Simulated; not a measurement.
# Ni6Be3, a composed functional: a self-consistent calculation at fixed positions

Program: an electronic-structure code (development build), plane waves with its own PAW datasets. The cell is a known structure type with other elements put in, at an estimated volume. It was generated, and needn't be a real material.

## Input

Lengths are in Å, energies in eV and positions fractional. Keys for the starting density, mixing and convergence are left out.

```yaml
crystal:
  lattice:
    - [2.881158, 4.99031, 0.0]
    - [-2.881158, 4.99031, 0.0]
    - [0.0, 0.0, 3.045263]
  atoms:
    - { symbol: Ni, position: [0.2636, 0.7364, 0.0] }
    - { symbol: Ni, position: [0.7364, 0.0, 0.0] }
    - { symbol: Ni, position: [0.0, 0.2636, 0.0] }
    - { symbol: Ni, position: [0.6062, 0.3938, 0.5] }
    - { symbol: Ni, position: [0.3938, 0.0, 0.5] }
    - { symbol: Ni, position: [0.0, 0.6062, 0.5] }
    - { symbol: Be, position: [0.33333, 0.33334, 0.0] }
    - { symbol: Be, position: [0.66667, 0.66666, 0.0] }
    - { symbol: Be, position: [0.0, 0.0, 0.5] }
kpoints:
  mp_grid: { grid: [4, 4, 6], shift: [0.0, 0.0, 0.5] }
magnetization:
  spin_polarized: false
scf:
  occupations: { method: fermi_dirac }
  lower_state_search: "off"
hamiltonian:
  pseudopotentials: { kind: paw }
  xc: { exchange: rpw86, correlation: pbe }
basis:
  ecutwfc: 420
```

## Result

- Free energy: -35488.0345 eV per cell, -3943.1149 eV per atom (its zero depends on the PAW datasets)
- Energy extrapolated to zero smearing: -35487.9148 eV per cell
- Valence electrons: 114
- k-points at the start of the run: 12
- Spin: not polarised

Electrons near each atom are the smooth valence density's integral over a sphere (radii in Å: Ni 1.38, Be 1.31). The spheres may overlap, only waves up to 11 Å⁻¹ are summed, and the values aren't ionic charges.

| Atom | Electrons |
|---|---|
| Ni 1 | 18.17 |
| Ni 2 | 18.17 |
| Ni 3 | 18.17 |
| Ni 4 | 17.94 |
| Ni 5 | 17.94 |
| Ni 6 | 17.94 |
| Be 7 | 2.52 |
| Be 8 | 2.52 |
| Be 9 | 2.88 |

Long-wave Fourier components of the smooth valence density, as its integral over the cell times exp(-iG·r), in electrons:

| h k l | d, Å | Re | Im |
|---|---|---|---|
| 0 1 0 | 4.990 | 4.19 | 0.00 |
| 1 0 0 | 4.990 | 4.19 | 0.00 |
| 1 1 0 | 4.990 | 4.19 | 0.00 |
| 0 0 1 | 3.045 | 0.66 | 0.00 |
| 1 2 0 | 2.881 | -31.6 | -0.63 |
| 1 -1 0 | 2.881 | -31.6 | -0.63 |
| 2 1 0 | 2.881 | -31.6 | 0.63 |
| 0 1 1 | 2.599 | 16.8 | 0.00 |
| 0 1 -1 | 2.599 | 16.8 | 0.00 |
| 1 0 1 | 2.599 | 16.8 | 0.00 |
| 1 0 -1 | 2.599 | 16.8 | 0.00 |
| 1 1 1 | 2.599 | 16.8 | 0.00 |
| 1 1 -1 | 2.599 | 16.8 | 0.00 |
| 0 2 0 | 2.495 | 6.12 | 0.00 |

This state isn't known to be the ground state.
